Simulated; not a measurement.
# W4Zr2, a composed functional: a self-consistent calculation at fixed positions

Program: an electronic-structure code (development build), plane waves with its own PAW datasets. The cell is disordered. It was generated, and needn't be a real material.

## Input

Lengths are in Å, energies in eV and positions fractional. Keys for the starting density, mixing and convergence are left out.

```yaml
crystal:
  lattice:
    - [4.997001, -1.020087, -0.018678]
    - [0.475595, 4.258158, 0.039856]
    - [-1.039026, 0.545322, 5.151105]
  atoms:
    - { symbol: W, position: [0.92626, 0.63394, 0.415725] }
    - { symbol: W, position: [0.563156, 0.365317, 0.063792] }
    - { symbol: W, position: [0.801759, 0.095927, 0.662514] }
    - { symbol: W, position: [0.435052, 0.492865, 0.495586] }
    - { symbol: Zr, position: [0.067971, 0.171065, 0.155194] }
    - { symbol: Zr, position: [0.307885, 0.93092, 0.760463] }
kpoints:
  mp_grid: { grid: [4, 4, 4], shift: [0.5, 0.0, 0.5] }
magnetization:
  spin_polarized: false
scf:
  occupations: { method: fermi_dirac, width: 0.0274 }
  lower_state_search: "off"
hamiltonian:
  pseudopotentials: { kind: paw }
  xc:
    exchange: { pbe: { weight: 1.0, kappa: 0.928, mu: 0.2551 } }
    correlation: pbesol
basis:
  ecutwfc: 420
```

## Result

- Free energy: -50241.6087 eV per cell, -8373.6015 eV per atom (its zero depends on the PAW datasets)
- Energy extrapolated to zero smearing: -50241.6006 eV per cell
- Valence electrons: 80
- k-points at the start of the run: 32
- Spin: not polarised

Electrons near each atom are the smooth valence density's integral over a sphere (radii in Å: W 1.40, Zr 1.40). The spheres may overlap, only waves up to 11 Å⁻¹ are summed, and the values aren't ionic charges.

| Atom | Electrons |
|---|---|
| W 1 | 12.93 |
| W 2 | 12.69 |
| W 3 | 12.74 |
| W 4 | 12.86 |
| Zr 5 | 10.57 |
| Zr 6 | 10.66 |

Long-wave Fourier components of the smooth valence density, as its integral over the cell times exp(-iG·r), in electrons:

| h k l | d, Å | Re | Im |
|---|---|---|---|
| 0 0 1 | 5.144 | -10.5 | 0.79 |
| 1 0 0 | 4.965 | -1.82 | 2.86 |
| 0 1 0 | 4.256 | -3.65 | -10.0 |
| 1 0 -1 | 4.020 | -4.96 | 3.28 |
| 0 1 1 | 3.402 | 3.59 | 3.13 |
| 1 -1 0 | 3.354 | 6.51 | -5.60 |
| 1 0 1 | 3.247 | -3.49 | -8.52 |
| 0 1 -1 | 3.169 | 9.12 | -24.5 |
| 1 1 0 | 3.122 | 13.7 | 1.69 |
| 1 -1 -1 | 3.107 | 5.74 | 5.52 |
| 1 1 -1 | 2.768 | 2.35 | -13.1 |
| 1 -1 1 | 2.584 | -3.80 | -12.2 |
| 1 1 1 | 2.579 | 1.99 | -2.34 |
| 0 0 2 | 2.572 | 3.75 | -8.02 |

This state isn't known to be the ground state.
